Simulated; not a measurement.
# Cr4Sn8, a composed functional: a self-consistent calculation at fixed positions

Program: an electronic-structure code (development build), plane waves with its own PAW datasets. The cell is strained, with displaced atoms. It was generated, and needn't be a real material.

## Input

Lengths are in Å, energies in eV and positions fractional. Keys for the starting density, mixing and convergence are left out.

```yaml
crystal:
  lattice:
    - [-0.027525, 5.58425, 0.022649]
    - [0.01706, -2.753668, 9.322114]
    - [4.871401, 2.768142, 0.013016]
  atoms:
    - { symbol: Cr, position: [0.837614, 0.734375, 0.011303] }
    - { symbol: Cr, position: [0.136072, 0.261867, 0.98893] }
    - { symbol: Cr, position: [0.357366, 0.742287, 0.506515] }
    - { symbol: Cr, position: [0.100674, 0.228491, 0.46652] }
    - { symbol: Sn, position: [0.589064, 0.159062, 0.948997] }
    - { symbol: Sn, position: [0.436078, 0.854798, 0.998318] }
    - { symbol: Sn, position: [0.624723, 0.341468, 0.510798] }
    - { symbol: Sn, position: [0.834456, 0.669499, 0.487673] }
    - { symbol: Sn, position: [0.831012, 0.99908, 0.3136] }
    - { symbol: Sn, position: [0.169864, 0.001758, 0.628214] }
    - { symbol: Sn, position: [0.413107, 0.512868, 0.1818] }
    - { symbol: Sn, position: [0.080029, 0.496795, 0.800426] }
kpoints:
  mp_grid: { grid: [4, 2, 4], shift: [0.0, 0.5, 0.0] }
magnetization:
  spin_polarized: false
scf:
  occupations: { method: fermi_dirac }
  lower_state_search: "off"
hamiltonian:
  pseudopotentials: { kind: paw }
  xc: { exchange: b88, correlation: lyp }
basis:
  ecutwfc: 420
```

## Result

- Free energy: -61858.2676 eV per cell, -5154.8556 eV per atom (its zero depends on the PAW datasets)
- Energy extrapolated to zero smearing: -61858.0757 eV per cell
- Valence electrons: 168
- k-points at the start of the run: 16
- Spin: not polarised

Electrons near each atom are the smooth valence density's integral over a sphere (radii in Å: Cr 1.40, Sn 1.40). The spheres may overlap, only waves up to 11 Å⁻¹ are summed, and the values aren't ionic charges.

| Atom | Electrons |
|---|---|
| Cr 1 | 13.30 |
| Cr 2 | 13.24 |
| Cr 3 | 13.31 |
| Cr 4 | 13.33 |
| Sn 5 | 12.31 |
| Sn 6 | 12.29 |
| Sn 7 | 12.28 |
| Sn 8 | 12.29 |
| Sn 9 | 12.32 |
| Sn 10 | 12.29 |
| Sn 11 | 12.36 |
| Sn 12 | 12.32 |

Long-wave Fourier components of the smooth valence density, as its integral over the cell times exp(-iG·r), in electrons:

| h k l | d, Å | Re | Im |
|---|---|---|---|
| 0 1 0 | 9.333 | 0.51 | 0.61 |
| 0 0 1 | 4.885 | -4.19 | -0.28 |
| 1 0 0 | 4.719 | 5.28 | -7.30 |
| 1 -1 0 | 4.703 | 11.0 | 9.95 |
| 1 0 1 | 4.682 | 2.83 | 10.5 |
| 0 2 0 | 4.667 | -20.2 | -4.94 |
| 1 -1 1 | 4.665 | 9.15 | -10.6 |
| 0 1 1 | 4.329 | 4.57 | -1.45 |
| 0 1 -1 | 4.327 | -3.16 | 0.57 |
| 1 1 0 | 3.847 | -8.24 | -6.17 |
| 1 1 1 | 3.828 | -18.9 | 3.05 |
| 1 -2 0 | 3.822 | -7.41 | 7.18 |
| 1 -2 1 | 3.800 | -8.33 | -5.06 |
| 0 2 1 | 3.376 | -1.74 | 2.42 |

This state isn't known to be the ground state.
